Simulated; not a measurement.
# Ti2B4, PBE: a self-consistent calculation at fixed positions

Program: an electronic-structure code (development build), plane waves with its own PAW datasets. The cell is strained, with displaced atoms. It was generated, and needn't be a real material.

## Input

Lengths are in Å, energies in eV and positions fractional. Keys for the starting density, mixing and convergence are left out.

```yaml
crystal:
  lattice:
    - [4.473967, 2.75778, 0.04987]
    - [-1.450638, 2.687313, -0.024784]
    - [0.039781, -0.007532, 3.321443]
  atoms:
    - { symbol: Ti, position: [0.004295, 0.981421, 0.033929] }
    - { symbol: Ti, position: [0.480118, 0.516196, 0.027016] }
    - { symbol: B, position: [0.176341, 0.546955, 0.506907] }
    - { symbol: B, position: [0.648588, 0.040078, 0.509038] }
    - { symbol: B, position: [0.318333, 0.012369, 0.509768] }
    - { symbol: B, position: [0.828543, 0.497869, 0.476411] }
kpoints:
  mp_grid: { grid: [4, 6, 5], shift: [0.5, 0.0, 0.5] }
magnetization:
  spin_polarized: false
scf:
  occupations: { method: fermi_dirac }
  lower_state_search: "off"
hamiltonian:
  pseudopotentials: { kind: paw }
  xc: pbe
basis:
  ecutwfc: 420
```

## Result

- Free energy: -5628.4650 eV per cell, -938.0775 eV per atom (its zero depends on the PAW datasets)
- Energy extrapolated to zero smearing: -5628.4535 eV per cell
- Valence electrons: 36
- k-points at the start of the run: 60
- Spin: not polarised

Electrons near each atom are the smooth valence density's integral over a sphere (radii in Å: Ti 1.40, B 1.15). The spheres may overlap, only waves up to 11 Å⁻¹ are summed, and the values aren't ionic charges.

| Atom | Electrons |
|---|---|
| Ti 1 | 11.36 |
| Ti 2 | 11.39 |
| B 3 | 3.49 |
| B 4 | 3.29 |
| B 5 | 3.52 |
| B 6 | 3.23 |

Long-wave Fourier components of the smooth valence density, as its integral over the cell times exp(-iG·r), in electrons:

| h k l | d, Å | Re | Im |
|---|---|---|---|
| 1 0 0 | 5.246 | -0.14 | -1.81 |
| 0 0 1 | 3.321 | 9.06 | -3.06 |
| 0 1 0 | 3.049 | 0.01 | 1.57 |
| 1 0 1 | 2.831 | 0.18 | -1.31 |
| 1 0 -1 | 2.781 | 0.07 | -0.38 |
| 1 1 0 | 2.704 | 11.5 | 0.96 |
| 2 0 0 | 2.623 | 10.3 | 1.06 |
| 1 -1 0 | 2.572 | 9.91 | 0.00 |
| 0 1 -1 | 2.265 | -0.34 | 1.27 |
| 0 1 1 | 2.227 | 0.14 | 1.15 |
| 1 1 -1 | 2.102 | 10.9 | 2.38 |
| 1 1 1 | 2.092 | 10.8 | -1.47 |
| 2 0 1 | 2.078 | 11.3 | -0.81 |
| 1 -1 1 | 2.057 | 10.9 | -1.18 |

This state isn't known to be the ground state.
